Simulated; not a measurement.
# ThAs, a composed functional: a self-consistent calculation at fixed positions

Program: an electronic-structure code (development build), plane waves with its own PAW datasets. The cell matches entry 9008741 of the Crystallography Open Database, at 1.023 times its volume per atom.

## Input

Lengths are in Å, energies in eV and positions fractional. Keys for the starting density, mixing and convergence are left out.

```yaml
crystal:
  lattice:
    - [0.0, 3.009056, 3.009056]
    - [3.009056, 0.0, 3.009056]
    - [3.009056, 3.009056, 0.0]
  atoms:
    - { symbol: Th, position: [0.0, 0.0, 0.0] }
    - { symbol: As, position: [0.5, 0.5, 0.5] }
kpoints:
  mp_grid: { grid: [3, 3, 3], shift: [0, 0, 0] }
magnetization:
  spin_polarized: false
scf:
  occupations: { method: fermi_dirac }
hamiltonian:
  pseudopotentials: { kind: paw }
  xc: { exchange: pbesol, correlation: pbesol, exx: { coeff: 0.403 } }
basis:
  ecutwfc: 420
```

## Result

The hybrid ran on the mesh above. Its free energy and density were then corrected to a 5×5×5 mesh, by adding the change that a PBEsol run showed between the two meshes.

- Free energy: -17970.9035 eV per cell, -8985.4517 eV per atom (its zero depends on the PAW datasets)
- Valence electrons: 27
- k-points at the start of the run: 4
- Spin: not polarised

Electrons near each atom are the smooth valence density's integral over a sphere (radii in Å: Th 1.40, As 1.40). The spheres may overlap, only waves up to 11 Å⁻¹ are summed, and the values aren't ionic charges.

| Atom | Electrons |
|---|---|
| Th 1 | 8.40 |
| As 2 | 14.35 |

Long-wave Fourier components of the smooth valence density, as its integral over the cell times exp(-iG·r), in electrons:

| h k l | d, Å | Re | Im |
|---|---|---|---|
| 0 0 1 | 3.475 | -6.22 | 0.00 |
| 0 1 0 | 3.475 | -6.22 | 0.00 |
| 1 0 0 | 3.475 | -6.22 | 0.00 |
| 1 1 1 | 3.475 | -6.22 | 0.00 |
| 0 1 1 | 3.009 | 13.8 | 0.00 |
| 1 0 1 | 3.009 | 13.8 | 0.00 |
| 1 1 0 | 3.009 | 13.8 | 0.00 |
| 1 2 1 | 2.128 | 8.93 | 0.00 |
| 2 1 1 | 2.128 | 8.93 | 0.00 |
| 0 1 -1 | 2.128 | 8.93 | 0.00 |
| 1 0 -1 | 2.128 | 8.93 | 0.00 |
| 1 1 2 | 2.128 | 8.93 | 0.00 |
| 1 -1 0 | 2.128 | 8.93 | 0.00 |
| 0 1 2 | 1.815 | -5.82 | 0.00 |

A later search on this cell and these settings reached a state 32 meV per atom lower, so the state above isn't the ground state.
